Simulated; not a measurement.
# F6MoNa, PBE: a self-consistent calculation at fixed positions

Program: an electronic-structure code (development build), plane waves with its own PAW datasets. The cell is strained, with displaced atoms. It was generated, and needn't be a real material.

## Input

Lengths are in Å, energies in eV and positions fractional. Keys for the starting density, mixing and convergence are left out.

```yaml
crystal:
  lattice:
    - [0.0903, 4.142949, 4.212562]
    - [4.252097, 0.095387, 4.207475]
    - [4.401524, 4.287289, -0.05404]
  atoms:
    - { symbol: F, position: [0.79054, 0.194778, 0.231929] }
    - { symbol: F, position: [0.178697, 0.748304, 0.252337] }
    - { symbol: F, position: [0.26312, 0.760202, 0.802455] }
    - { symbol: F, position: [0.770345, 0.207038, 0.80239] }
    - { symbol: F, position: [0.200683, 0.222987, 0.766192] }
    - { symbol: F, position: [0.798888, 0.797524, 0.209657] }
    - { symbol: Mo, position: [0.976726, 0.002693, 0.022796] }
    - { symbol: Na, position: [0.474855, 0.485266, 0.52389] }
kpoints:
  mp_grid: { grid: [4, 4, 4], shift: [0.5, 0.5, 0.5] }
magnetization:
  spin_polarized: false
scf:
  occupations: { method: fermi_dirac }
  lower_state_search: "off"
hamiltonian:
  pseudopotentials: { kind: paw }
  xc: pbe
basis:
  ecutwfc: 420
```

## Result

- Free energy: -11294.5739 eV per cell, -1411.8217 eV per atom (its zero depends on the PAW datasets)
- Energy extrapolated to zero smearing: -11294.4462 eV per cell
- Valence electrons: 65
- k-points at the start of the run: 32
- Spin: not polarised

Electrons near each atom are the smooth valence density's integral over a sphere (radii in Å: F 0.96, Mo 1.40, Na 1.40). The spheres may overlap, only waves up to 11 Å⁻¹ are summed, and the values aren't ionic charges.

| Atom | Electrons |
|---|---|
| F 1 | 6.84 |
| F 2 | 6.80 |
| F 3 | 6.71 |
| F 4 | 6.80 |
| F 5 | 6.75 |
| F 6 | 6.96 |
| Mo 7 | 15.34 |
| Na 8 | 8.22 |

Long-wave Fourier components of the smooth valence density, as the integral over the cell of the density times exp(-iG·r), in electrons:

| h k l | d, Å | Re | Im |
|---|---|---|---|
| 0 0 1 | 5.015 | 9.95 | -0.61 |
| 1 1 1 | 4.931 | 15.8 | -0.96 |
| 1 0 0 | 4.791 | 11.3 | 0.44 |
| 0 1 0 | 4.785 | 9.91 | -0.45 |
| 0 1 1 | 4.276 | 30.5 | -2.59 |
| 1 1 0 | 4.237 | 30.4 | 7.06 |
| 1 0 1 | 4.162 | 29.8 | -2.21 |
| 1 1 2 | 3.071 | 6.10 | 2.14 |
| 1 0 -1 | 3.030 | 3.74 | 9.13 |
| 1 2 1 | 2.990 | 6.02 | 4.32 |
| 0 1 -1 | 2.986 | 4.56 | 3.42 |
| 2 1 1 | 2.953 | 6.68 | -3.17 |
| 1 -1 0 | 2.902 | 4.72 | 5.29 |
| 0 1 2 | 2.624 | -2.98 | -0.51 |

This state isn't known to be the ground state.
